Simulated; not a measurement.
# Ni3Si6Yb2, a composed functional: a self-consistent calculation at fixed positions

Program: an electronic-structure code (development build), plane waves with its own PAW datasets. The cell is a slab in vacuum. It was generated, and needn't be a real material.

## Input

Lengths are in Å, energies in eV and positions fractional. Keys for the starting density, mixing and convergence are left out.

```yaml
crystal:
  lattice:
    - [6.270987, 0.0, 0.0]
    - [-0.590496, -6.222292, 0.0]
    - [0.0, 0.0, 18.97862372]
  atoms:
    - { symbol: Ni, position: [0.238837, 0.236981, 0.45013039] }
    - { symbol: Ni, position: [0.756974, 0.761718, 0.44842505] }
    - { symbol: Si, position: [0.074506, 0.394172, 0.54730719] }
    - { symbol: Si, position: [0.923213, 0.611792, 0.55040318] }
    - { symbol: Si, position: [0.387619, 0.083023, 0.54736391] }
    - { symbol: Si, position: [0.614573, 0.92885, 0.54720096] }
    - { symbol: Si, position: [0.373224, 0.389814, 0.55212769] }
    - { symbol: Si, position: [0.622567, 0.631907, 0.54879608] }
    - { symbol: Yb, position: [0.725958, 0.276126, 0.44922301] }
    - { symbol: Yb, position: [0.2779, 0.730791, 0.44787231] }
    - { symbol: Ni, position: [0.996065, 0.997056, 0.54898378] }
kpoints:
  mp_grid: { grid: [3, 3, 1], shift: [0.0, 0.0, 0.0] }
magnetization:
  spin_polarized: false
scf:
  occupations: { method: fermi_dirac }
  lower_state_search: "off"
hamiltonian:
  pseudopotentials: { kind: paw }
  xc: { exchange: { pbe: 0.16, rpw86: 0.84 }, correlation: pbe }
efield:
  axis: 3
  dipole_correction: true
  amplitude: -0.024
basis:
  ecutwfc: 420
```

## Result

- Free energy: -49153.5109 eV per cell, -4468.5010 eV per atom (its zero depends on the PAW datasets)
- Energy extrapolated to zero smearing: -49153.2912 eV per cell
- Valence electrons: 126
- k-points at the start of the run: 5
- Spin: not polarised

Electrons near each atom are the smooth valence density's integral over a sphere (radii in Å: Ni 1.38, Si 1.40, Yb 1.40). The spheres may overlap, only waves up to 11 Å⁻¹ are summed, and the values aren't ionic charges.

| Atom | Electrons |
|---|---|
| Ni 1 | 17.68 |
| Ni 2 | 17.68 |
| Si 3 | 4.64 |
| Si 4 | 4.58 |
| Si 5 | 4.51 |
| Si 6 | 4.60 |
| Si 7 | 4.70 |
| Si 8 | 4.84 |
| Yb 9 | 22.04 |
| Yb 10 | 22.03 |
| Ni 11 | 17.62 |

Long-wave Fourier components of the smooth valence density, as its integral over the cell times exp(-iG·r), in electrons:

| h k l | d, Å | Re | Im |
|---|---|---|---|
| 0 0 1 | 18.979 | -118 | -13.7 |
| 0 0 2 | 9.489 | 96.2 | 25.8 |
| 0 0 3 | 6.326 | -65.2 | -35.0 |
| 1 0 0 | 6.243 | 8.21 | 0.55 |
| 0 1 0 | 6.222 | 9.56 | 0.64 |
| 1 0 1 | 5.930 | -7.94 | 5.10 |
| 1 0 -1 | 5.930 | -7.80 | -6.14 |
| 0 1 1 | 5.913 | -8.94 | 4.45 |
| 0 1 -1 | 5.913 | -9.41 | -5.44 |
| 1 0 2 | 5.215 | 7.01 | -10.1 |
| 1 0 -2 | 5.215 | 6.72 | 11.0 |
| 0 1 2 | 5.203 | 7.65 | -9.26 |
| 0 1 -2 | 5.203 | 8.38 | 9.44 |
| 0 0 4 | 4.745 | 31.1 | 40.2 |

This state isn't known to be the ground state.
